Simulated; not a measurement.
# Mo4In8Ga, PBE: a self-consistent calculation at fixed positions

Program: an electronic-structure code (development build), plane waves with its own PAW datasets. The cell is disordered. It was generated, and needn't be a real material.

## Input

Lengths are in Å, energies in eV and positions fractional. Keys for the starting density, mixing and convergence are left out.

```yaml
crystal:
  lattice:
    - [6.284451, -0.32079, -0.263712]
    - [-1.607801, 5.827334, 0.655899]
    - [0.914321, -0.098784, 7.449165]
  atoms:
    - { symbol: Mo, position: [0.006501, 0.554212, 0.096085] }
    - { symbol: Mo, position: [0.597712, 0.318313, 0.937788] }
    - { symbol: Mo, position: [0.121026, 0.065107, 0.002233] }
    - { symbol: Mo, position: [0.697653, 0.566947, 0.400746] }
    - { symbol: In, position: [0.290648, 0.787761, 0.7834] }
    - { symbol: In, position: [0.740061, 0.895858, 0.814658] }
    - { symbol: In, position: [0.396267, 0.1228, 0.284288] }
    - { symbol: In, position: [0.265092, 0.612072, 0.454325] }
    - { symbol: In, position: [0.006288, 0.349985, 0.743556] }
    - { symbol: In, position: [0.800742, 0.050051, 0.288821] }
    - { symbol: In, position: [0.043573, 0.918705, 0.536288] }
    - { symbol: In, position: [0.475826, 0.714547, 0.120367] }
    - { symbol: Ga, position: [0.594126, 0.140472, 0.581613] }
kpoints:
  mp_grid: { grid: [3, 3, 3], shift: [0.0, 0.0, 0.5] }
magnetization:
  spin_polarized: false
scf:
  occupations: { method: fermi_dirac }
  lower_state_search: "off"
hamiltonian:
  pseudopotentials: { kind: paw }
  xc: pbe
basis:
  ecutwfc: 420
```

## Result

- Free energy: -68377.3726 eV per cell, -5259.7979 eV per atom (its zero depends on the PAW datasets)
- Energy extrapolated to zero smearing: -68377.1722 eV per cell
- Valence electrons: 173
- k-points at the start of the run: 14
- Spin: not polarised

Electrons near each atom are the smooth valence density's integral over a sphere (radii in Å: Mo 1.40, In 1.40, Ga 1.40). The spheres may overlap, only waves up to 11 Å⁻¹ are summed, and the values aren't ionic charges.

| Atom | Electrons |
|---|---|
| Mo 1 | 12.38 |
| Mo 2 | 12.36 |
| Mo 3 | 12.50 |
| Mo 4 | 12.47 |
| In 5 | 11.79 |
| In 6 | 11.78 |
| In 7 | 11.74 |
| In 8 | 11.70 |
| In 9 | 11.72 |
| In 10 | 11.71 |
| In 11 | 11.76 |
| In 12 | 11.70 |
| Ga 13 | 12.23 |

Long-wave Fourier components of the smooth valence density, as its integral over the cell times exp(-iG·r), in electrons:

| h k l | d, Å | Re | Im |
|---|---|---|---|
| 0 0 1 | 7.449 | 1.02 | -1.57 |
| 1 0 0 | 5.939 | -1.78 | 3.87 |
| 0 1 0 | 5.742 | 13.2 | 4.94 |
| 1 -1 0 | 5.020 | -15.0 | -0.28 |
| 1 0 1 | 4.904 | 4.36 | 5.74 |
| 0 1 1 | 4.767 | -0.48 | 2.71 |
| 1 0 -1 | 4.421 | 2.26 | -12.3 |
| 0 1 -1 | 4.356 | -6.28 | -9.08 |
| 1 -1 1 | 4.179 | -3.07 | -8.14 |
| 1 -1 -1 | 4.146 | 8.63 | 12.2 |
| 0 0 2 | 3.724 | 4.40 | 7.09 |
| 1 1 0 | 3.588 | 12.0 | 4.15 |
| 1 1 1 | 3.399 | -7.84 | -10.1 |
| 1 0 2 | 3.318 | -6.18 | -14.5 |

This state isn't known to be the ground state.
